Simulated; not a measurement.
# Cl7Pd2Ag4, LDA: a self-consistent calculation at fixed positions

Program: an electronic-structure code (development build), plane waves with its own PAW datasets. The cell is a crystal's, with a point defect. It was generated, and needn't be a real material.

## Input

Lengths are in Å, energies in eV and positions fractional. Keys for the starting density, mixing and convergence are left out.

```yaml
crystal:
  lattice:
    - [4.992677, 3.935265, -0.02181]
    - [4.975629, -3.913904, 0.00285]
    - [0.015182, 0.024743, -8.00594]
  atoms:
    - { symbol: Cl, position: [0.820445, 0.784226, 0.986693] }
    - { symbol: Cl, position: [0.222702, 0.272858, 0.000596] }
    - { symbol: Cl, position: [0.279125, 0.283502, 0.52553] }
    - { symbol: Pd, position: [0.006499, 0.984123, 0.985553] }
    - { symbol: Pd, position: [0.520511, 0.525628, 0.457948] }
    - { symbol: Ag, position: [0.996187, 0.537245, 0.754916] }
    - { symbol: Ag, position: [0.56454, 0.955625, 0.264099] }
    - { symbol: Ag, position: [0.024933, 0.443782, 0.244145] }
    - { symbol: Ag, position: [0.472874, 0.031723, 0.739695] }
    - { symbol: Cl, position: [0.775301, 0.213962, 0.791844] }
    - { symbol: Cl, position: [0.691519, 0.28835, 0.301328] }
    - { symbol: Cl, position: [0.196671, 0.816571, 0.217461] }
    - { symbol: Cl, position: [0.315743, 0.674491, 0.71478] }
kpoints:
  mp_grid: { grid: [3, 3, 3], shift: [0.0, 0.5, 0.0] }
magnetization:
  spin_polarized: false
scf:
  occupations: { method: fermi_dirac }
  lower_state_search: "off"
hamiltonian:
  pseudopotentials: { kind: paw }
  xc: lda
total_charge: -1
basis:
  ecutwfc: 420
```

## Result

- Free energy: -50824.0206 eV per cell, -3909.5400 eV per atom (its zero depends on the PAW datasets)
- Energy extrapolated to zero smearing: -50823.9765 eV per cell
- Valence electrons: 162
- k-points at the start of the run: 14
- Spin: not polarised

Electrons near each atom are the smooth valence density's integral over a sphere (radii in Å: Cl 1.28, Pd 1.40, Ag 1.40). The spheres may overlap, only waves up to 11 Å⁻¹ are summed, and the values aren't ionic charges.

| Atom | Electrons |
|---|---|
| Cl 1 | 6.73 |
| Cl 2 | 6.23 |
| Cl 3 | 6.24 |
| Pd 4 | 17.83 |
| Pd 5 | 17.49 |
| Ag 6 | 18.01 |
| Ag 7 | 17.91 |
| Ag 8 | 17.95 |
| Ag 9 | 17.97 |
| Cl 10 | 6.21 |
| Cl 11 | 6.50 |
| Cl 12 | 6.19 |
| Cl 13 | 6.24 |

Long-wave Fourier components of the smooth valence density, as its integral over the cell times exp(-iG·r), in electrons:

| h k l | d, Å | Re | Im |
|---|---|---|---|
| 0 0 1 | 8.006 | 4.83 | -1.23 |
| 1 0 0 | 6.180 | 2.28 | -3.02 |
| 0 1 0 | 6.154 | -0.64 | -3.22 |
| 1 1 0 | 4.984 | -27.0 | 5.40 |
| 1 0 1 | 4.909 | 45.2 | 4.87 |
| 0 1 -1 | 4.885 | 29.5 | 1.42 |
| 1 0 -1 | 4.875 | 31.9 | -1.58 |
| 0 1 1 | 4.873 | 28.4 | 6.99 |
| 1 1 1 | 4.238 | -9.22 | 2.10 |
| 1 1 -1 | 4.224 | 4.45 | 8.66 |
| 0 0 2 | 4.003 | -36.0 | 10.6 |
| 1 -1 0 | 3.925 | -25.8 | 5.99 |
| 1 -1 1 | 3.533 | 19.8 | -7.29 |
| 1 -1 -1 | 3.515 | -9.78 | 2.53 |

This state isn't known to be the ground state.
